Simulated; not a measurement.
# Ta2Al6, a composed functional: a self-consistent calculation at fixed positions

Program: an electronic-structure code (development build), plane waves with its own PAW datasets. The cell is a slab in vacuum. It was generated, and needn't be a real material.

## Input

Lengths are in Å, energies in eV and positions fractional. Keys for the starting density, mixing and convergence are left out.

```yaml
crystal:
  lattice:
    - [3.801006, 0.0, 0.0]
    - [-0.047681, -3.748172, 0.0]
    - [0.0, 0.0, 23.47498885]
  atoms:
    - { symbol: Ta, position: [0.916528, 0.915359, 0.45576] }
    - { symbol: Ta, position: [0.502887, 0.332808, 0.63009837] }
    - { symbol: Al, position: [0.360596, 0.317792, 0.45933155] }
    - { symbol: Al, position: [0.917223, 0.83248, 0.6379125] }
    - { symbol: Al, position: [0.320729, 0.876343, 0.3620875] }
    - { symbol: Al, position: [0.799265, 0.393393, 0.54763201] }
    - { symbol: Al, position: [0.89435, 0.40116, 0.36644561] }
    - { symbol: Al, position: [0.366901, 0.831668, 0.53679229] }
kpoints:
  mp_grid: { grid: [5, 5, 1], shift: [0.5, 0.5, 0.0] }
magnetization:
  spin_polarized: false
scf:
  occupations: { method: fermi_dirac }
  lower_state_search: "off"
hamiltonian:
  pseudopotentials: { kind: paw }
  xc: { exchange: rpbe, correlation: pbe }
efield:
  axis: 3
  dipole_correction: true
  amplitude: 0.027
basis:
  ecutwfc: 420
```

## Result

- Free energy: -23126.9359 eV per cell, -2890.8670 eV per atom (its zero depends on the PAW datasets)
- Energy extrapolated to zero smearing: -23126.8521 eV per cell
- Valence electrons: 44
- k-points at the start of the run: 13
- Spin: not polarised

Electrons near each atom are the smooth valence density's integral over a sphere (radii in Å: Ta 1.40, Al 1.40). The spheres may overlap, only waves up to 11 Å⁻¹ are summed, and the values aren't ionic charges.

| Atom | Electrons |
|---|---|
| Ta 1 | 11.56 |
| Ta 2 | 11.39 |
| Al 3 | 2.76 |
| Al 4 | 2.41 |
| Al 5 | 2.17 |
| Al 6 | 2.79 |
| Al 7 | 2.22 |
| Al 8 | 2.58 |

Long-wave Fourier components of the smooth valence density, as its integral over the cell times exp(-iG·r), in electrons:

| h k l | d, Å | Re | Im |
|---|---|---|---|
| 0 0 1 | 23.475 | -35.3 | 4.46 |
| 0 0 2 | 11.738 | 15.6 | -4.56 |
| 0 0 3 | 7.825 | 2.06 | -0.82 |
| 0 0 4 | 5.869 | -8.61 | 8.77 |
| 0 0 5 | 4.695 | 4.83 | -14.5 |
| 0 0 6 | 3.913 | 2.02 | 14.8 |
| 1 0 0 | 3.801 | -0.76 | 4.01 |
| 1 0 1 | 3.752 | -1.18 | -11.1 |
| 1 0 -1 | 3.752 | -1.04 | 3.74 |
| 0 1 0 | 3.748 | 2.72 | -2.61 |
| 0 1 1 | 3.701 | 1.78 | -3.53 |
| 0 1 -1 | 3.701 | -8.98 | 5.29 |
| 1 0 2 | 3.616 | 4.85 | 13.9 |
| 1 0 -2 | 3.616 | 5.78 | -8.17 |

This state isn't known to be the ground state.
